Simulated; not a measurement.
# Sc10Sn6, r2SCAN: a self-consistent calculation at fixed positions

Program: an electronic-structure code (development build), plane waves with its own PAW datasets. The cell matches entry 8104090 of the Crystallography Open Database, at 1.011 times its volume per atom.

## Input

Lengths are in Å, energies in eV and positions fractional. Keys for the starting density, mixing and convergence are left out.

```yaml
crystal:
  lattice:
    - [8.38137028, 0.0, 0.0]
    - [-4.19068514, 7.25848067, 0.0]
    - [0.0, 0.0, 6.07799411]
  atoms:
    - { symbol: Sc, position: [0.2376, 0.0, 0.25] }
    - { symbol: Sc, position: [0.2376, 0.2376, 0.75] }
    - { symbol: Sc, position: [0.0, 0.2376, 0.25] }
    - { symbol: Sc, position: [0.7624, 0.0, 0.75] }
    - { symbol: Sc, position: [0.7624, 0.7624, 0.25] }
    - { symbol: Sc, position: [0.0, 0.7624, 0.75] }
    - { symbol: Sc, position: [0.33333, 0.66667, 0.0] }
    - { symbol: Sc, position: [0.66666, 0.33333, 0.5] }
    - { symbol: Sc, position: [0.66667, 0.33333, 0.0] }
    - { symbol: Sc, position: [0.33334, 0.66667, 0.5] }
    - { symbol: Sn, position: [0.60493, 0.0, 0.25] }
    - { symbol: Sn, position: [0.60493, 0.60493, 0.75] }
    - { symbol: Sn, position: [0.0, 0.60493, 0.25] }
    - { symbol: Sn, position: [0.39507, 0.0, 0.75] }
    - { symbol: Sn, position: [0.39507, 0.39507, 0.25] }
    - { symbol: Sn, position: [0.0, 0.39507, 0.75] }
kpoints:
  mp_grid: { grid: [3, 3, 3], shift: [0.0, 0.0, 0.0] }
magnetization:
  spin_polarized: false
scf:
  occupations: { method: fermi_dirac }
  lower_state_search: "off"
hamiltonian:
  pseudopotentials: { kind: paw }
  xc: r2scan
basis:
  ecutwfc: 500
```

## Result

- Free energy: -57650.1428 eV per cell, -3603.1339 eV per atom (its zero depends on the PAW datasets)
- Energy extrapolated to zero smearing: -57649.9798 eV per cell
- Valence electrons: 194
- k-points at the start of the run: 6
- Spin: not polarised

Electrons near each atom are the smooth valence density's integral over a sphere (radii in Å: Sc 1.40, Sn 1.40). The spheres may overlap, only waves up to 11 Å⁻¹ are summed, and the values aren't ionic charges.

| Atom | Electrons |
|---|---|
| Sc 1 | 9.38 |
| Sc 2 | 9.38 |
| Sc 3 | 9.38 |
| Sc 4 | 9.38 |
| Sc 5 | 9.38 |
| Sc 6 | 9.38 |
| Sc 7 | 9.54 |
| Sc 8 | 9.54 |
| Sc 9 | 9.54 |
| Sc 10 | 9.54 |
| Sn 11 | 12.51 |
| Sn 12 | 12.51 |
| Sn 13 | 12.51 |
| Sn 14 | 12.51 |
| Sn 15 | 12.51 |
| Sn 16 | 12.51 |

Long-wave Fourier components of the smooth valence density, as its integral over the cell times exp(-iG·r), in electrons:

| h k l | d, Å | Re | Im |
|---|---|---|---|
| 0 1 0 | 7.258 | -11.5 | 0.00 |
| 1 0 0 | 7.258 | -11.5 | 0.00 |
| 1 -1 0 | 7.258 | -11.5 | 0.00 |
| 1 1 0 | 4.191 | -8.88 | 0.00 |
| 1 -2 0 | 4.191 | -8.88 | 0.00 |
| 2 -1 0 | 4.191 | -8.88 | 0.00 |
| 0 2 0 | 3.629 | -0.20 | 0.00 |
| 2 0 0 | 3.629 | -0.20 | 0.00 |
| 2 -2 0 | 3.629 | -0.20 | 0.00 |
| 1 1 1 | 3.450 | 14.6 | 0.00 |
| 1 1 -1 | 3.450 | -14.6 | 0.00 |
| 1 -2 1 | 3.450 | 14.6 | 0.00 |
| 1 -2 -1 | 3.450 | -14.6 | 0.00 |
| 2 -1 1 | 3.450 | -14.6 | 0.00 |

This state isn't known to be the ground state.
